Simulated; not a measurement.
# Cd2C4N4, PBE: a self-consistent calculation at fixed positions

Program: an electronic-structure code (development build), plane waves with its own PAW datasets. The cell matches entry 4124709 of the Crystallography Open Database, at 0.980 times its volume per atom.

## Input

Lengths are in Å, energies in eV and positions fractional. Keys for the starting density, mixing and convergence are left out.

```yaml
crystal:
  lattice:
    - [6.259102, 0.0, 0.0]
    - [0.0, 6.259102, 0.0]
    - [0.0, 0.0, 6.259102]
  atoms:
    - { symbol: Cd, position: [0.5, 0.5, 0.5] }
    - { symbol: C, position: [0.1923, 0.1923, 0.1923] }
    - { symbol: C, position: [0.1923, 0.8077, 0.8077] }
    - { symbol: C, position: [0.8077, 0.8077, 0.1923] }
    - { symbol: C, position: [0.8077, 0.1923, 0.8077] }
    - { symbol: Cd, position: [0.0, 0.0, 0.0] }
    - { symbol: "N", position: [0.2988, 0.2988, 0.2988] }
    - { symbol: "N", position: [0.2988, 0.7012, 0.7012] }
    - { symbol: "N", position: [0.7012, 0.7012, 0.2988] }
    - { symbol: "N", position: [0.7012, 0.2988, 0.7012] }
kpoints:
  mp_grid: { grid: [3, 3, 3], shift: [0.5, 0.5, 0.5] }
magnetization:
  spin_polarized: false
scf:
  occupations: { method: cold, width: 0.039 }
  lower_state_search: "off"
hamiltonian:
  pseudopotentials: { kind: paw }
  xc: pbe
basis:
  ecutwfc: 420
```

## Result

- Free energy: -19044.7242 eV per cell, -1904.4724 eV per atom (its zero depends on the PAW datasets)
- Energy extrapolated to zero smearing: -19044.7242 eV per cell
- Valence electrons: 76
- k-points at the start of the run: 4
- Spin: not polarised

Electrons near each atom are the smooth valence density's integral over a sphere (radii in Å: Cd 1.40, C 1.06, N 1.02). The spheres may overlap, only waves up to 11 Å⁻¹ are summed, and the values aren't ionic charges.

| Atom | Electrons |
|---|---|
| Cd 1 | 18.78 |
| C 2 | 4.63 |
| C 3 | 4.63 |
| C 4 | 4.63 |
| C 5 | 4.63 |
| Cd 6 | 19.28 |
| N 7 | 5.35 |
| N 8 | 5.35 |
| N 9 | 5.35 |
| N 10 | 5.35 |

Long-wave Fourier components of the smooth valence density, as the integral over the cell of the density times exp(-iG·r), in electrons:

| h k l | d, Å | Re | Im |
|---|---|---|---|
| 0 0 1 | 6.259 | -0.47 | 0.00 |
| 0 1 0 | 6.259 | -0.47 | 0.00 |
| 1 0 0 | 6.259 | -0.47 | 0.00 |
| 0 1 1 | 4.426 | 35.6 | 0.00 |
| 0 1 -1 | 4.426 | 35.6 | 0.00 |
| 1 0 1 | 4.426 | 35.6 | 0.00 |
| 1 0 -1 | 4.426 | 35.6 | 0.00 |
| 1 1 0 | 4.426 | 35.6 | 0.00 |
| 1 -1 0 | 4.426 | 35.6 | 0.00 |
| 1 1 1 | 3.614 | 0.17 | 22.0 |
| 1 1 -1 | 3.614 | 0.17 | -22.0 |
| 1 -1 1 | 3.614 | 0.17 | -22.0 |
| 1 -1 -1 | 3.614 | 0.17 | 22.0 |
| 0 0 2 | 3.130 | 9.32 | 0.00 |

This state isn't known to be the ground state.
